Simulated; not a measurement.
# Fe2N2, r2SCAN: a self-consistent calculation at fixed positions

Program: an electronic-structure code (development build), plane waves with its own PAW datasets. The cell is a known structure type with other elements put in, at an estimated volume. It was generated, and needn't be a real material.

## Input

Lengths are in Å, energies in eV and positions fractional. Keys for the starting density, mixing and convergence are left out.

```yaml
crystal:
  lattice:
    - [4.25639357, 2.12819678, 2.12819678]
    - [2.12819678, 4.25639357, 2.12819678]
    - [2.12819678, 2.12819678, 4.25639357]
  atoms:
    - { symbol: Fe, position: [0.0, 0.0, 0.0], spin: 5.0 }
    - { symbol: Fe, position: [0.5, 0.5, 0.5], spin: -5.0 }
    - { symbol: "N", position: [0.25, 0.25, 0.25] }
    - { symbol: "N", position: [0.75, 0.75, 0.75] }
kpoints:
  mp_grid: { grid: [7, 7, 7], shift: [0.0, 0.0, 0.0] }
magnetization:
  spin_polarized: true
scf:
  occupations: { method: fermi_dirac }
hamiltonian:
  pseudopotentials: { kind: paw }
  xc: r2scan
basis:
  ecutwfc: 500
```

## Result

- Free energy: -9741.0879 eV per cell, -2435.2720 eV per atom (its zero depends on the PAW datasets)
- Energy extrapolated to zero smearing: -9741.0754 eV per cell
- Valence electrons: 42
- k-points at the start of the run: 44
- Spin: collinear
- Total spin moment of the cell: about 0.0 μB

Electrons near each atom are the smooth valence density's integral over a sphere (radii in Å: Fe 1.40, N 1.02). The spheres may overlap, only waves up to 11 Å⁻¹ are summed, and the values aren't ionic charges. The spin moments are the program's own, from other spheres that don't overlap.

| Atom | Electrons | Spin moment, μB |
|---|---|---|
| Fe 1 | 15.66 | 3.61 |
| Fe 2 | 15.66 | -3.61 |
| N 3 | 4.94 | 0.00 |
| N 4 | 4.94 | 0.00 |

Long-wave Fourier components of the smooth valence density, as its integral over the cell times exp(-iG·r), in electrons:

| h k l | d, Å | Re | Im |
|---|---|---|---|
| 0 1 1 | 2.457 | 14.2 | 0.00 |
| 1 1 0 | 2.457 | 14.2 | 0.00 |
| 1 0 1 | 2.457 | 14.2 | 0.00 |
| 2 2 2 | 2.457 | 14.2 | 0.00 |
| 1 1 2 | 2.128 | 22.4 | 0.00 |
| 1 2 1 | 2.128 | 22.4 | 0.00 |
| 2 1 1 | 2.128 | 22.4 | 0.00 |
| 0 1 -1 | 1.505 | 14.0 | 0.00 |
| 1 0 -1 | 1.505 | 14.0 | 0.00 |
| 1 -1 0 | 1.505 | 14.0 | 0.00 |
| 2 3 3 | 1.505 | 14.0 | 0.00 |
| 3 2 3 | 1.505 | 14.0 | 0.00 |
| 3 3 2 | 1.505 | 14.0 | 0.00 |
| 0 0 2 | 1.283 | 8.10 | 0.00 |

This state isn't known to be the ground state.
